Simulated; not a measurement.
# GdSe2Na, r2SCAN: a self-consistent calculation at fixed positions

Program: an electronic-structure code (development build), plane waves with its own PAW datasets. The cell is a known structure type with other elements put in, at an estimated volume. It was generated, and needn't be a real material.

## Input

Lengths are in Å, energies in eV and positions fractional. Keys for the starting density, mixing and convergence are left out.

```yaml
crystal:
  lattice:
    - [4.192426, 0.0, 0.0]
    - [-2.096213, 3.630751, 0.0]
    - [0.0, -2.420497, 6.939742]
  atoms:
    - { symbol: Gd, position: [0.0, 0.0, 0.0] }
    - { symbol: Se, position: [0.259, 0.518, 0.777] }
    - { symbol: Se, position: [0.741, 0.482, 0.223] }
    - { symbol: Na, position: [0.5, 0.0, 0.5] }
kpoints:
  mp_grid: { grid: [5, 5, 3], shift: [0.0, 0.5, 0.5] }
magnetization:
  spin_polarized: false
scf:
  occupations: { method: cold, width: 0.1382 }
hamiltonian:
  pseudopotentials: { kind: paw }
  xc: r2scan
basis:
  ecutwfc: 500
```

## Result

- Free energy: -21790.3619 eV per cell, -5447.5905 eV per atom (its zero depends on the PAW datasets)
- Energy extrapolated to zero smearing: -21790.3646 eV per cell
- Valence electrons: 59
- k-points at the start of the run: 38 (the crystal's symmetry wasn't imposed)
- Spin: not polarised

Electrons near each atom are the smooth valence density's integral over a sphere (radii in Å: Gd 1.40, Se 1.40, Na 1.40). The spheres may overlap, only waves up to 11 Å⁻¹ are summed, and the values aren't ionic charges.

| Atom | Electrons |
|---|---|
| Gd 1 | 15.75 |
| Se 2 | 15.14 |
| Se 3 | 15.14 |
| Na 4 | 8.21 |

Long-wave Fourier components of the smooth valence density, as its integral over the cell times exp(-iG·r), in electrons:

| h k l | d, Å | Re | Im |
|---|---|---|---|
| 0 0 1 | 6.940 | 12.6 | 0.00 |
| 0 1 -1 | 3.577 | 3.46 | 0.00 |
| 1 0 0 | 3.577 | 3.46 | 0.00 |
| 1 -1 0 | 3.577 | 3.46 | 0.00 |
| 0 0 2 | 3.470 | -3.83 | 0.00 |
| 0 1 0 | 3.428 | -5.01 | 0.00 |
| 1 0 -1 | 3.428 | -5.03 | 0.00 |
| 1 -1 1 | 3.428 | -5.03 | 0.00 |
| 0 1 -2 | 2.978 | 38.3 | 0.00 |
| 1 0 1 | 2.978 | 38.3 | 0.00 |
| 1 -1 -1 | 2.978 | 38.3 | 0.00 |
| 0 1 1 | 2.736 | -2.48 | 0.00 |
| 1 0 -2 | 2.736 | -2.49 | 0.00 |
| 1 -1 2 | 2.736 | -2.49 | 0.00 |

This state isn't known to be the ground state.
